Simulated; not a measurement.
# RbSe3Co, r2SCAN with spin-orbit coupling: a self-consistent calculation at fixed positions

Program: an electronic-structure code (development build), plane waves with its own PAW datasets. The cell is a known structure type with other elements put in, at an estimated volume. It was generated, and needn't be a real material.

## Input

Lengths are in Å, energies in eV and positions fractional. Keys for the starting density, mixing and convergence are left out.

```yaml
crystal:
  lattice:
    - [4.830371, 0.0, 0.0]
    - [0.0, 4.830371, 0.0]
    - [0.0, 0.0, 4.830371]
  atoms:
    - { symbol: Rb, position: [0.0, 0.0, 0.0] }
    - { symbol: Se, position: [0.0, 0.5, 0.5] }
    - { symbol: Se, position: [0.5, 0.0, 0.5] }
    - { symbol: Se, position: [0.5, 0.5, 0.0] }
    - { symbol: Co, position: [0.5, 0.5, 0.5], spin: 3, spin_axis: [0.0, 0.0, 1.0] }
kpoints:
  mp_grid: { grid: [4, 4, 4], shift: [0.0, 0.0, 0.0] }
magnetization:
  noncollinear: true
  spin_orbit: true
scf:
  occupations: { method: methfessel_paxton, width: 0.0127 }
hamiltonian:
  pseudopotentials: { kind: paw_fr }
  xc: r2scan
basis:
  ecutwfc: 500
```

## Result

- Free energy: -24829.7068 eV per cell, -4965.9414 eV per atom (its zero depends on the PAW datasets)
- Energy extrapolated to zero smearing: -24829.7068 eV per cell
- Valence electrons: 74
- k-points at the start of the run: 18
- Spin: spinor wavefunctions
- Total spin moment of the cell: about (0.0, 0.0, 3.0) μB

Electrons near each atom are the smooth valence density's integral over a sphere (radii in Å: Rb 1.40, Se 1.40, Co 1.39). The spheres may overlap, only waves up to 11 Å⁻¹ are summed, and the values aren't ionic charges. The spin moments are the program's own, under a smooth weight round each atom that overlaps its neighbours', so an atom can show some of a neighbour's spin and they needn't add up to the total.

| Atom | Electrons | Spin moment (x, y, z), μB |
|---|---|---|
| Rb 1 | 7.47 | 0.00, 0.00, 0.02 |
| Se 2 | 14.96 | 0.00, 0.00, 0.27 |
| Se 3 | 14.96 | 0.00, 0.00, 0.27 |
| Se 4 | 14.96 | 0.00, 0.00, 0.26 |
| Co 5 | 16.70 | 0.00, 0.00, 1.63 |

Long-wave Fourier components of the smooth valence density, as its integral over the cell times exp(-iG·r), in electrons:

| h k l | d, Å | Re | Im |
|---|---|---|---|
| 0 0 1 | 4.830 | -21.9 | 0.00 |
| 0 1 0 | 4.830 | -22.0 | 0.00 |
| 1 0 0 | 4.830 | -22.0 | 0.00 |
| 0 1 1 | 3.416 | 6.30 | 0.00 |
| 0 1 -1 | 3.416 | 6.30 | 0.00 |
| 1 0 1 | 3.416 | 6.30 | 0.00 |
| 1 0 -1 | 3.416 | 6.30 | 0.00 |
| 1 1 0 | 3.416 | 6.29 | 0.00 |
| 1 -1 0 | 3.416 | 6.29 | 0.00 |
| 1 1 1 | 2.789 | 22.7 | 0.00 |
| 1 1 -1 | 2.789 | 22.7 | 0.00 |
| 1 -1 1 | 2.789 | 22.7 | 0.00 |
| 1 -1 -1 | 2.789 | 22.7 | 0.00 |
| 0 0 2 | 2.415 | 41.6 | 0.00 |

A later search on this cell and these settings reached a state 22 meV per atom lower, so the state above isn't the ground state.
